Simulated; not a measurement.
# Ge3Ag3Tm3, r2SCAN: a self-consistent calculation at fixed positions

Program: an electronic-structure code (development build), plane waves with its own PAW datasets. The cell is a known structure type with other elements put in, then strained and with its atoms displaced. It was generated, and needn't be a real material.

## Input

Lengths are in Å, energies in eV and positions fractional. Keys for the starting density, mixing and convergence are left out.

```yaml
crystal:
  lattice:
    - [3.440914, 6.172508, 0.121677]
    - [-3.581464, 6.253654, 0.028515]
    - [0.055015, 0.051206, 4.192846]
  atoms:
    - { symbol: Ge, position: [0.951209, 0.022632, 0.931626] }
    - { symbol: Ag, position: [0.223759, 0.755751, 0.466146] }
    - { symbol: Ag, position: [0.78554, 0.974307, 0.514917] }
    - { symbol: Ag, position: [0.075365, 0.222734, 0.475811] }
    - { symbol: Tm, position: [0.567707, 0.42402, 0.069045] }
    - { symbol: Tm, position: [0.417565, 0.001519, 0.001859] }
    - { symbol: Tm, position: [0.995584, 0.627913, 0.021879] }
    - { symbol: Ge, position: [0.319809, 0.385007, 0.485423] }
    - { symbol: Ge, position: [0.717285, 0.632373, 0.48001] }
kpoints:
  mp_grid: { grid: [3, 3, 4], shift: [0.5, 0.5, 0.0] }
magnetization:
  spin_polarized: false
scf:
  occupations: { method: fermi_dirac, width: 0.0505 }
hamiltonian:
  pseudopotentials: { kind: paw }
  xc: r2scan
basis:
  ecutwfc: 500
```

## Result

- Free energy: -74488.5521 eV per cell, -8276.5058 eV per atom (its zero depends on the PAW datasets)
- Energy extrapolated to zero smearing: -74488.3826 eV per cell
- Valence electrons: 168
- k-points at the start of the run: 19
- Spin: not polarised

Electrons near each atom are the smooth valence density's integral over a sphere (radii in Å: Ge 1.40, Ag 1.40, Tm 1.40). The spheres may overlap, only waves up to 11 Å⁻¹ are summed, and the values aren't ionic charges.

| Atom | Electrons |
|---|---|
| Ge 1 | 13.30 |
| Ag 2 | 18.33 |
| Ag 3 | 18.37 |
| Ag 4 | 18.20 |
| Tm 5 | 21.01 |
| Tm 6 | 20.84 |
| Tm 7 | 21.03 |
| Ge 8 | 13.33 |
| Ge 9 | 13.07 |

Long-wave Fourier components of the smooth valence density, as its integral over the cell times exp(-iG·r), in electrons:

| h k l | d, Å | Re | Im |
|---|---|---|---|
| 1 1 0 | 6.210 | 2.31 | 12.4 |
| 0 1 0 | 6.173 | 2.81 | 7.35 |
| 1 0 0 | 6.051 | 9.81 | -4.32 |
| 0 0 1 | 4.191 | -3.94 | -12.4 |
| 1 2 0 | 3.603 | -16.7 | -8.63 |
| 2 1 0 | 3.530 | -9.21 | 11.9 |
| 1 1 1 | 3.514 | -5.11 | -0.29 |
| 1 -1 0 | 3.510 | 12.7 | -10.0 |
| 1 0 1 | 3.503 | -17.0 | 14.0 |
| 0 1 -1 | 3.486 | -0.57 | -14.2 |
| 0 1 1 | 3.449 | -0.53 | 15.0 |
| 1 1 -1 | 3.435 | -1.32 | 4.00 |
| 1 0 -1 | 3.390 | -10.4 | -0.42 |
| 2 2 0 | 3.105 | 11.5 | 18.9 |

This state isn't known to be the ground state.
